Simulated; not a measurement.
# B2S2Ce2, a composed functional: a self-consistent calculation at fixed positions

Program: an electronic-structure code (development build), plane waves with its own PAW datasets. The cell is a known structure type with other elements put in, at an estimated volume. It was generated, and needn't be a real material.

## Input

Lengths are in Å, energies in eV and positions fractional. Keys for the starting density, mixing and convergence are left out.

```yaml
crystal:
  lattice:
    - [3.553038, 0.0, 0.0]
    - [0.0, 3.553038, 0.0]
    - [0.0, 0.0, 8.075087]
  atoms:
    - { symbol: B, position: [0.0, 0.0, 0.0] }
    - { symbol: B, position: [0.5, 0.5, 0.0] }
    - { symbol: S, position: [0.0, 0.5, 0.615] }
    - { symbol: S, position: [0.5, 0.0, 0.385] }
    - { symbol: Ce, position: [0.0, 0.5, 0.269] }
    - { symbol: Ce, position: [0.5, 0.0, 0.731] }
kpoints:
  mp_grid: { grid: [5, 5, 3], shift: [0.0, 0.0, 0.0] }
magnetization:
  spin_polarized: false
scf:
  occupations: { method: fermi_dirac }
  lower_state_search: standard
hamiltonian:
  pseudopotentials: { kind: paw }
  xc: { exchange: r2scan, correlation: pbesol }
basis:
  ecutwfc: 500
```

## Result

- Free energy: -15334.5195 eV per cell, -2555.7532 eV per atom (its zero depends on the PAW datasets)
- Energy extrapolated to zero smearing: -15334.4420 eV per cell
- Valence electrons: 42
- k-points at the start of the run: 12
- Spin: not polarised

Electrons near each atom are the smooth valence density's integral over a sphere (radii in Å: B 1.15, S 1.32, Ce 1.40). The spheres may overlap, only waves up to 11 Å⁻¹ are summed, and the values aren't ionic charges.

| Atom | Electrons |
|---|---|
| B 1 | 2.31 |
| B 2 | 2.31 |
| S 3 | 5.67 |
| S 4 | 5.67 |
| Ce 5 | 9.48 |
| Ce 6 | 9.48 |

Long-wave Fourier components of the smooth valence density, as its integral over the cell times exp(-iG·r), in electrons:

| h k l | d, Å | Re | Im |
|---|---|---|---|
| 0 0 1 | 8.075 | -5.09 | 0.00 |
| 0 0 2 | 4.037 | -8.47 | 0.00 |
| 0 1 1 | 3.252 | 0.00 | 6.14 |
| 0 1 -1 | 3.252 | 0.00 | -6.14 |
| 1 0 1 | 3.252 | 0.00 | -6.14 |
| 1 0 -1 | 3.252 | 0.00 | 6.14 |
| 0 0 3 | 2.692 | 6.97 | 0.00 |
| 0 1 2 | 2.667 | 0.00 | 2.53 |
| 0 1 -2 | 2.667 | 0.00 | -2.53 |
| 1 0 2 | 2.667 | 0.00 | -2.53 |
| 1 0 -2 | 2.667 | 0.00 | 2.53 |
| 1 1 0 | 2.512 | -8.05 | 0.00 |
| 1 -1 0 | 2.512 | -8.05 | 0.00 |
| 1 1 1 | 2.399 | 4.75 | 0.00 |

This state isn't known to be the ground state.
